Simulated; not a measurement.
# As4Nb5Rh4, PBE: a self-consistent calculation at fixed positions

Program: an electronic-structure code (development build), plane waves with its own PAW datasets. The cell is a known structure type with other elements put in, then strained and with its atoms displaced. It was generated, and needn't be a real material.

## Input

Lengths are in Å, energies in eV and positions fractional. Keys for the starting density, mixing and convergence are left out.

```yaml
crystal:
  lattice:
    - [0.021814, -0.03158, 3.695369]
    - [4.960753, -5.035251, 1.921327]
    - [5.027219, 5.12353, -1.861154]
  atoms:
    - { symbol: As, position: [0.250559, 0.826829, 0.327848] }
    - { symbol: As, position: [0.068489, 0.693231, 0.822602] }
    - { symbol: As, position: [0.75626, 0.174382, 0.686794] }
    - { symbol: As, position: [0.929289, 0.322521, 0.183881] }
    - { symbol: Nb, position: [0.384113, 0.918407, 0.686217] }
    - { symbol: Nb, position: [0.292132, 0.305267, 0.92705] }
    - { symbol: Nb, position: [0.623621, 0.066799, 0.312145] }
    - { symbol: Nb, position: [0.676083, 0.683258, 0.063281] }
    - { symbol: Rh, position: [0.124747, 0.296713, 0.520936] }
    - { symbol: Rh, position: [0.415354, 0.480566, 0.291334] }
    - { symbol: Rh, position: [0.905295, 0.69749, 0.479202] }
    - { symbol: Rh, position: [0.605994, 0.515535, 0.707709] }
    - { symbol: Nb, position: [0.965292, 0.011195, 0.986545] }
kpoints:
  mp_grid: { grid: [5, 3, 3], shift: [0.5, 0.5, 0.5] }
magnetization:
  spin_polarized: false
scf:
  occupations: { method: fermi_dirac }
  lower_state_search: "off"
hamiltonian:
  pseudopotentials: { kind: paw }
  xc: pbe
basis:
  ecutwfc: 420
```

## Result

- Free energy: -67802.1920 eV per cell, -5215.5532 eV per atom (its zero depends on the PAW datasets)
- Energy extrapolated to zero smearing: -67802.0534 eV per cell
- Valence electrons: 193
- k-points at the start of the run: 23
- Spin: not polarised

Electrons near each atom are the smooth valence density's integral over a sphere (radii in Å: As 1.40, Nb 1.40, Rh 1.40). The spheres may overlap, only waves up to 11 Å⁻¹ are summed, and the values aren't ionic charges.

| Atom | Electrons |
|---|---|
| As 1 | 15.00 |
| As 2 | 15.06 |
| As 3 | 15.08 |
| As 4 | 15.09 |
| Nb 5 | 11.65 |
| Nb 6 | 11.58 |
| Nb 7 | 11.56 |
| Nb 8 | 11.53 |
| Rh 9 | 16.74 |
| Rh 10 | 16.85 |
| Rh 11 | 16.78 |
| Rh 12 | 16.78 |
| Nb 13 | 11.78 |

Long-wave Fourier components of the smooth valence density, as its integral over the cell times exp(-iG·r), in electrons:

| h k l | d, Å | Re | Im |
|---|---|---|---|
| 0 0 1 | 7.174 | -15.7 | 1.86 |
| 0 1 0 | 7.048 | -15.3 | -0.23 |
| 0 1 -1 | 5.062 | 3.89 | -2.97 |
| 0 1 1 | 4.993 | 2.31 | 0.72 |
| 0 0 2 | 3.587 | -18.6 | 3.67 |
| 0 2 0 | 3.524 | -17.8 | 0.40 |
| 1 1 -1 | 3.490 | 9.34 | -1.04 |
| 1 1 0 | 3.479 | 9.29 | -0.52 |
| 1 0 0 | 3.452 | 9.50 | 1.15 |
| 1 0 -1 | 3.452 | 8.61 | 1.55 |
| 0 1 -2 | 3.215 | 25.1 | -1.31 |
| 0 2 -1 | 3.180 | -11.4 | 0.44 |
| 0 1 2 | 3.179 | -11.9 | 4.09 |
| 0 2 1 | 3.146 | 23.3 | -4.65 |

This state isn't known to be the ground state.
